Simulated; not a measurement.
# Zn2V4O8, PBE +U: a self-consistent calculation at fixed positions

Program: an electronic-structure code (development build), plane waves with its own PAW datasets. The cell is a known structure type with other elements put in, at an estimated volume. It was generated, and needn't be a real material.

## Input

Lengths are in Å, energies in eV and positions fractional. Keys for the starting density, mixing and convergence are left out.

```yaml
crystal:
  lattice:
    - [0.0, 4.17513948, 4.17513948]
    - [4.17513948, 0.0, 4.17513948]
    - [4.17513948, 4.17513948, 0.0]
  atoms:
    - { symbol: Zn, position: [0.125, 0.125, 0.125] }
    - { symbol: Zn, position: [0.875, 0.875, 0.875] }
    - { symbol: V, position: [0.5, 0.5, 0.5], spin: 2.0 }
    - { symbol: V, position: [0.0, 0.5, 0.5], spin: 2.0 }
    - { symbol: V, position: [0.5, 0.5, 0.0], spin: -2.0 }
    - { symbol: V, position: [0.5, 0.0, 0.5], spin: -2.0 }
    - { symbol: O, position: [0.2669, 0.2669, 0.2669] }
    - { symbol: O, position: [0.3007, 0.7331, 0.7331] }
    - { symbol: O, position: [0.2669, 0.2669, 0.6993] }
    - { symbol: O, position: [0.7331, 0.3007, 0.7331] }
    - { symbol: O, position: [0.6993, 0.2669, 0.2669] }
    - { symbol: O, position: [0.7331, 0.7331, 0.7331] }
    - { symbol: O, position: [0.2669, 0.6993, 0.2669] }
    - { symbol: O, position: [0.7331, 0.7331, 0.3007] }
kpoints:
  mp_grid: { grid: [4, 4, 4], shift: [0.0, 0.0, 0.0] }
magnetization:
  spin_polarized: true
scf:
  occupations: { method: cold, width: 0.0901 }
hamiltonian:
  pseudopotentials: { kind: paw }
  xc: pbe
  hubbard:
    projectors: all-electron-ortho-atomic
    sites: [{ species: V, l: d, u_eff: 4.99 }]
basis:
  ecutwfc: 420
```

## Result

- Free energy: -22822.3667 eV per cell, -1630.1690 eV per atom (its zero depends on the PAW datasets)
- Energy extrapolated to zero smearing: -22822.3667 eV per cell
- Valence electrons: 124
- k-points at the start of the run: 36 (the crystal's symmetry wasn't imposed)
- Spin: collinear
- Total spin moment of the cell: about 0.0 μB

Electrons near each atom are the smooth valence density's integral over a sphere (radii in Å: Zn 1.40, V 1.40, O 0.95). The spheres may overlap, only waves up to 11 Å⁻¹ are summed, and the values aren't ionic charges. The spin moments are the program's own, from other spheres that don't overlap.

| Atom | Electrons | Spin moment, μB |
|---|---|---|
| Zn 1 | 11.41 | 0.00 |
| Zn 2 | 11.41 | 0.00 |
| V 3 | 13.23 | 1.49 |
| V 4 | 13.23 | 1.50 |
| V 5 | 13.23 | -1.49 |
| V 6 | 13.23 | -1.50 |
| O 7 | 5.84 | 0.01 |
| O 8 | 5.84 | -0.01 |
| O 9 | 5.84 | -0.01 |
| O 10 | 5.84 | 0.01 |
| O 11 | 5.84 | -0.01 |
| O 12 | 5.84 | 0.01 |
| O 13 | 5.84 | 0.01 |
| O 14 | 5.84 | -0.01 |

Long-wave Fourier components of the smooth valence density, as its integral over the cell times exp(-iG·r), in electrons:

| h k l | d, Å | Re | Im |
|---|---|---|---|
| 0 0 1 | 4.821 | -13.6 | 0.00 |
| 0 1 0 | 4.821 | -13.6 | 0.00 |
| 1 0 0 | 4.821 | -13.6 | 0.00 |
| 1 1 1 | 4.821 | 13.6 | 0.00 |
| 0 1 -1 | 2.952 | 18.3 | 0.00 |
| 1 0 -1 | 2.952 | 18.3 | 0.00 |
| 1 1 2 | 2.952 | -18.4 | 0.00 |
| 1 2 1 | 2.952 | -18.3 | 0.00 |
| 1 -1 0 | 2.952 | 18.3 | 0.00 |
| 2 1 1 | 2.952 | -18.3 | 0.00 |
| 0 1 2 | 2.518 | -23.4 | 0.00 |
| 0 2 1 | 2.518 | -23.4 | 0.00 |
| 1 0 2 | 2.518 | -23.4 | 0.00 |
| 1 1 -1 | 2.518 | 23.4 | 0.00 |

This state isn't known to be the ground state.
